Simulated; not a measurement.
# O8W2CuCa2, r2SCAN: a self-consistent calculation at fixed positions

Program: an electronic-structure code (development build), plane waves with its own PAW datasets. The cell is a known structure type with other elements put in, at an estimated volume. It was generated, and needn't be a real material.

## Input

Lengths are in Å, energies in eV and positions fractional. Keys for the starting density, mixing and convergence are left out.

```yaml
crystal:
  lattice:
    - [5.340118, 0.0, 0.0]
    - [2.400016, 5.400681, 0.0]
    - [0.442711, 2.090687, 5.959153]
  atoms:
    - { symbol: O, position: [0.2779, 0.2686, 0.089] }
    - { symbol: O, position: [0.7221, 0.7314, 0.911] }
    - { symbol: W, position: [0.2732, 0.9619, 0.3385] }
    - { symbol: W, position: [0.7268, 0.0381, 0.6615] }
    - { symbol: Cu, position: [0.5, 0.5, 0.0] }
    - { symbol: O, position: [0.8479, 0.2218, 0.3494] }
    - { symbol: O, position: [0.1521, 0.7782, 0.6506] }
    - { symbol: Ca, position: [0.943, 0.573, 0.236] }
    - { symbol: Ca, position: [0.057, 0.427, 0.764] }
    - { symbol: O, position: [0.2377, 0.7505, 0.181] }
    - { symbol: O, position: [0.7623, 0.2495, 0.819] }
    - { symbol: O, position: [0.664, 0.7878, 0.4381] }
    - { symbol: O, position: [0.336, 0.2122, 0.5619] }
kpoints:
  mp_grid: { grid: [4, 4, 3], shift: [0.0, 0.0, 0.0] }
magnetization:
  spin_polarized: false
scf:
  occupations: { method: fermi_dirac }
  lower_state_search: "off"
hamiltonian:
  pseudopotentials: { kind: paw }
  xc: r2scan
basis:
  ecutwfc: 500
```

## Result

- Free energy: -35625.5148 eV per cell, -2740.4242 eV per atom (its zero depends on the PAW datasets)
- Energy extrapolated to zero smearing: -35625.4067 eV per cell
- Valence electrons: 115
- k-points at the start of the run: 26
- Spin: not polarised

Electrons near each atom are the smooth valence density's integral over a sphere (radii in Å: O 0.95, W 1.40, Cu 1.40, Ca 1.40). The spheres may overlap, only waves up to 11 Å⁻¹ are summed, and the values aren't ionic charges.

| Atom | Electrons |
|---|---|
| O 1 | 5.75 |
| O 2 | 5.75 |
| W 3 | 12.61 |
| W 4 | 12.61 |
| Cu 5 | 18.39 |
| O 6 | 5.69 |
| O 7 | 5.69 |
| Ca 8 | 8.87 |
| Ca 9 | 8.87 |
| O 10 | 5.71 |
| O 11 | 5.71 |
| O 12 | 5.72 |
| O 13 | 5.72 |

Long-wave Fourier components of the smooth valence density, as its integral over the cell times exp(-iG·r), in electrons:

| h k l | d, Å | Re | Im |
|---|---|---|---|
| 0 0 1 | 5.959 | 4.28 | 0.00 |
| 0 1 0 | 5.096 | -7.14 | 0.00 |
| 1 0 0 | 4.866 | -6.02 | 0.00 |
| 0 1 1 | 4.721 | -22.8 | 0.00 |
| 1 1 0 | 4.568 | 3.70 | 0.00 |
| 1 1 1 | 4.103 | -3.19 | 0.00 |
| 1 0 -1 | 3.915 | 1.62 | 0.00 |
| 1 0 1 | 3.639 | -27.1 | 0.00 |
| 0 1 -1 | 3.362 | -36.4 | 0.00 |
| 1 1 -1 | 3.283 | 27.0 | 0.00 |
| 0 1 2 | 3.049 | -11.4 | 0.00 |
| 0 0 2 | 2.980 | -1.27 | 0.00 |
| 1 -1 0 | 2.968 | 1.67 | 0.00 |
| 1 -1 -1 | 2.952 | 30.6 | 0.00 |

This state isn't known to be the ground state.
